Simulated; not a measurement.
# Ga4Se8Sr2, BLYP: a self-consistent calculation at fixed positions

Program: an electronic-structure code (development build), plane waves with its own PAW datasets. The cell is a known structure type with other elements put in, at an estimated volume, with no exact symmetry. It was generated, and needn't be a real material.

## Input

Lengths are in Å, energies in eV and positions fractional. Keys for the starting density, mixing and convergence are left out.

```yaml
crystal:
  lattice:
    - [3.06575287, 5.33457822, -0.0831452]
    - [3.04719393, -5.32381451, 0.06191422]
    - [0.03664736, 0.14522058, -10.90272799]
  atoms:
    - { symbol: Ga, position: [0.245163, 0.746042, 0.996259] }
    - { symbol: Ga, position: [0.737037, 0.21997, 0.98921] }
    - { symbol: Ga, position: [0.758226, 0.247234, 0.507804] }
    - { symbol: Ga, position: [0.227408, 0.753552, 0.4983] }
    - { symbol: Se, position: [0.509802, 0.013489, 0.678728] }
    - { symbol: Se, position: [0.984382, 0.485815, 0.825883] }
    - { symbol: Se, position: [0.501318, 0.005141, 0.321881] }
    - { symbol: Se, position: [0.036694, 0.527357, 0.1813] }
    - { symbol: Se, position: [0.66081, 0.818237, 0.000897] }
    - { symbol: Se, position: [0.350884, 0.186081, 0.994372] }
    - { symbol: Se, position: [0.829279, 0.664893, 0.505121] }
    - { symbol: Se, position: [0.188278, 0.340947, 0.499722] }
    - { symbol: Sr, position: [0.500922, 0.492547, 0.742301] }
    - { symbol: Sr, position: [0.503895, 0.486385, 0.252009] }
kpoints:
  mp_grid: { grid: [4, 4, 2], shift: [0.0, 0.5, 0.0] }
magnetization:
  spin_polarized: false
scf:
  occupations: { method: fermi_dirac }
  lower_state_search: "off"
hamiltonian:
  pseudopotentials: { kind: paw }
  xc: blyp
basis:
  ecutwfc: 420
```

## Result

- Free energy: -66139.1921 eV per cell, -4724.2280 eV per atom (its zero depends on the PAW datasets)
- Energy extrapolated to zero smearing: -66139.1921 eV per cell
- Valence electrons: 200
- k-points at the start of the run: 16
- Spin: not polarised

Electrons near each atom are the smooth valence density's integral over a sphere (radii in Å: Ga 1.40, Se 1.40, Sr 1.40). The spheres may overlap, only waves up to 11 Å⁻¹ are summed, and the values aren't ionic charges.

| Atom | Electrons |
|---|---|
| Ga 1 | 12.25 |
| Ga 2 | 12.33 |
| Ga 3 | 12.24 |
| Ga 4 | 12.27 |
| Se 5 | 15.12 |
| Se 6 | 15.14 |
| Se 7 | 15.06 |
| Se 8 | 15.05 |
| Se 9 | 15.21 |
| Se 10 | 15.20 |
| Se 11 | 15.25 |
| Se 12 | 15.15 |
| Sr 13 | 8.06 |
| Sr 14 | 8.03 |

Long-wave Fourier components of the smooth valence density, as the integral over the cell of the density times exp(-iG·r), in electrons:

| h k l | d, Å | Re | Im |
|---|---|---|---|
| 0 0 1 | 10.900 | -0.44 | 2.23 |
| 0 0 2 | 5.450 | 51.6 | 1.46 |
| 1 -1 0 | 5.328 | -56.1 | -1.97 |
| 1 0 0 | 5.310 | -17.2 | -0.66 |
| 0 1 0 | 5.295 | -15.5 | -1.18 |
| 1 -1 1 | 4.838 | 0.20 | 2.22 |
| 1 0 1 | 4.810 | -11.2 | -0.13 |
| 0 1 -1 | 4.777 | -1.44 | 0.75 |
| 0 1 1 | 4.748 | 8.14 | 1.15 |
| 1 0 -1 | 4.738 | 0.07 | 0.09 |
| 1 -1 -1 | 4.737 | -2.16 | 3.60 |
| 1 -1 2 | 3.862 | 6.56 | -2.02 |
| 1 0 2 | 3.840 | 9.46 | 0.56 |
| 0 1 -2 | 3.812 | 7.01 | 0.71 |

This state isn't known to be the ground state.
